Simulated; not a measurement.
# BiO2Rb2, r2SCAN: a self-consistent calculation at fixed positions

Program: an electronic-structure code (development build), plane waves with its own PAW datasets. The cell is a known structure type with other elements put in, at an estimated volume. It was generated, and needn't be a real material.

## Input

Lengths are in Å, energies in eV and positions fractional. Keys for the starting density, mixing and convergence are left out.

```yaml
crystal:
  lattice:
    - [0.0, 4.208073, 0.0]
    - [4.208073, 0.0, 0.0]
    - [2.104037, 2.104037, -7.238313]
  atoms:
    - { symbol: Bi, position: [0.0, 0.0, 0.0] }
    - { symbol: O, position: [0.1387, 0.1387, 0.7226] }
    - { symbol: O, position: [0.8613, 0.8613, 0.2774] }
    - { symbol: Rb, position: [0.333, 0.333, 0.334] }
    - { symbol: Rb, position: [0.667, 0.667, 0.666] }
kpoints:
  mp_grid: { grid: [5, 5, 3], shift: [0.5, 0.5, 0.0] }
magnetization:
  spin_polarized: false
scf:
  occupations: { method: fermi_dirac }
  lower_state_search: "off"
hamiltonian:
  pseudopotentials: { kind: paw }
  xc: r2scan
basis:
  ecutwfc: 500
```

## Result

- Free energy: -20103.5296 eV per cell, -4020.7059 eV per atom (its zero depends on the PAW datasets)
- Energy extrapolated to zero smearing: -20103.4949 eV per cell
- Valence electrons: 45
- k-points at the start of the run: 24
- Spin: not polarised

Electrons near each atom are the smooth valence density's integral over a sphere (radii in Å: Bi 1.40, O 0.95, Rb 1.40). The spheres may overlap, only waves up to 11 Å⁻¹ are summed, and the values aren't ionic charges.

| Atom | Electrons |
|---|---|
| Bi 1 | 12.99 |
| O 2 | 5.63 |
| O 3 | 5.63 |
| Rb 4 | 7.48 |
| Rb 5 | 7.48 |

Long-wave Fourier components of the smooth valence density, as its integral over the cell times exp(-iG·r), in electrons:

| h k l | d, Å | Re | Im |
|---|---|---|---|
| 0 0 1 | 7.238 | 3.42 | 0.00 |
| 0 1 1 | 4.041 | 11.3 | 0.00 |
| 1 0 1 | 4.041 | 11.3 | 0.00 |
| 0 1 0 | 4.041 | 11.3 | 0.00 |
| 1 0 0 | 4.041 | 11.3 | 0.00 |
| 0 0 2 | 3.619 | -5.34 | 0.00 |
| 0 1 2 | 3.171 | 9.02 | 0.00 |
| 0 1 -1 | 3.171 | 9.02 | 0.00 |
| 1 0 2 | 3.171 | 9.02 | 0.00 |
| 1 0 -1 | 3.171 | 9.02 | 0.00 |
| 1 1 1 | 2.976 | 25.1 | 0.00 |
| 1 -1 0 | 2.976 | 25.1 | 0.00 |
| 1 1 0 | 2.752 | 1.84 | 0.00 |
| 1 1 2 | 2.752 | 1.84 | 0.00 |

This state isn't known to be the ground state.
